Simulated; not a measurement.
# F2La2Mn2, r2SCANh: a self-consistent calculation at fixed positions

Program: an electronic-structure code (development build), plane waves with its own PAW datasets. The cell is a known structure type with other elements put in, at an estimated volume. It was generated, and needn't be a real material.

## Input

Lengths are in Å, energies in eV and positions fractional. Keys for the starting density, mixing and convergence are left out.

```yaml
crystal:
  lattice:
    - [3.86922297, 0.0, 0.0]
    - [0.0, 3.86922297, 0.0]
    - [0.0, 0.0, 6.67541028]
  atoms:
    - { symbol: F, position: [0.75, 0.25, 0.0], spin: 0.0 }
    - { symbol: F, position: [0.25, 0.75, 0.0], spin: 0.0 }
    - { symbol: La, position: [0.25, 0.25, 0.2305], spin: 0.0 }
    - { symbol: La, position: [0.75, 0.75, 0.7695], spin: 0.0 }
    - { symbol: Mn, position: [0.25, 0.25, 0.648], spin: 4.5 }
    - { symbol: Mn, position: [0.75, 0.75, 0.352], spin: -4.5 }
kpoints:
  mp_grid: { grid: [3, 3, 2], shift: [0, 0, 0] }
magnetization:
  spin_polarized: true
scf:
  occupations: { method: methfessel_paxton, width: 0.0174 }
hamiltonian:
  pseudopotentials: { kind: paw }
  xc: r2scanh
basis:
  ecutwfc: 500
```

## Result

The hybrid ran on the mesh above. Its free energy and density were then corrected to a 5×5×3 mesh, by adding the change that an r2SCAN run showed between the two meshes.

- Free energy: -21955.8160 eV per cell, -3659.3027 eV per atom (its zero depends on the PAW datasets)
- Valence electrons: 66
- k-points at the start of the run: 6
- Spin: collinear
- Total spin moment of the cell: about -0.2 μB

Electrons near each atom are the smooth valence density's integral over a sphere (radii in Å: F 0.96, La 1.40, Mn 1.40). The spheres may overlap, only waves up to 11 Å⁻¹ are summed, and the values aren't ionic charges. The spin moments are the program's own, from other spheres that don't overlap.

| Atom | Electrons | Spin moment, μB |
|---|---|---|
| F 1 | 6.80 | 0.00 |
| F 2 | 6.80 | 0.00 |
| La 3 | 8.45 | 0.09 |
| La 4 | 8.46 | -0.12 |
| Mn 5 | 14.29 | 3.96 |
| Mn 6 | 14.27 | -4.07 |

Long-wave Fourier components of the smooth valence density, as its integral over the cell times exp(-iG·r), in electrons:

| h k l | d, Å | Re | Im |
|---|---|---|---|
| 0 0 1 | 6.675 | -1.19 | 0.02 |
| 0 1 1 | 3.348 | 8.17 | 0.01 |
| 0 1 -1 | 3.348 | -8.17 | 0.01 |
| 1 0 1 | 3.348 | 8.17 | 0.01 |
| 1 0 -1 | 3.348 | -8.17 | 0.01 |
| 0 0 2 | 3.338 | -4.05 | -0.01 |
| 1 1 0 | 2.736 | -15.5 | 0.00 |
| 1 -1 0 | 2.736 | 15.5 | 0.00 |
| 1 1 1 | 2.532 | 20.1 | -0.02 |
| 1 1 -1 | 2.532 | 20.1 | 0.02 |
| 1 -1 1 | 2.532 | -20.1 | 0.02 |
| 1 -1 -1 | 2.532 | -20.1 | -0.02 |
| 0 1 2 | 2.527 | -19.2 | 0.00 |
| 0 1 -2 | 2.527 | 19.2 | 0.00 |

This state isn't known to be the ground state.
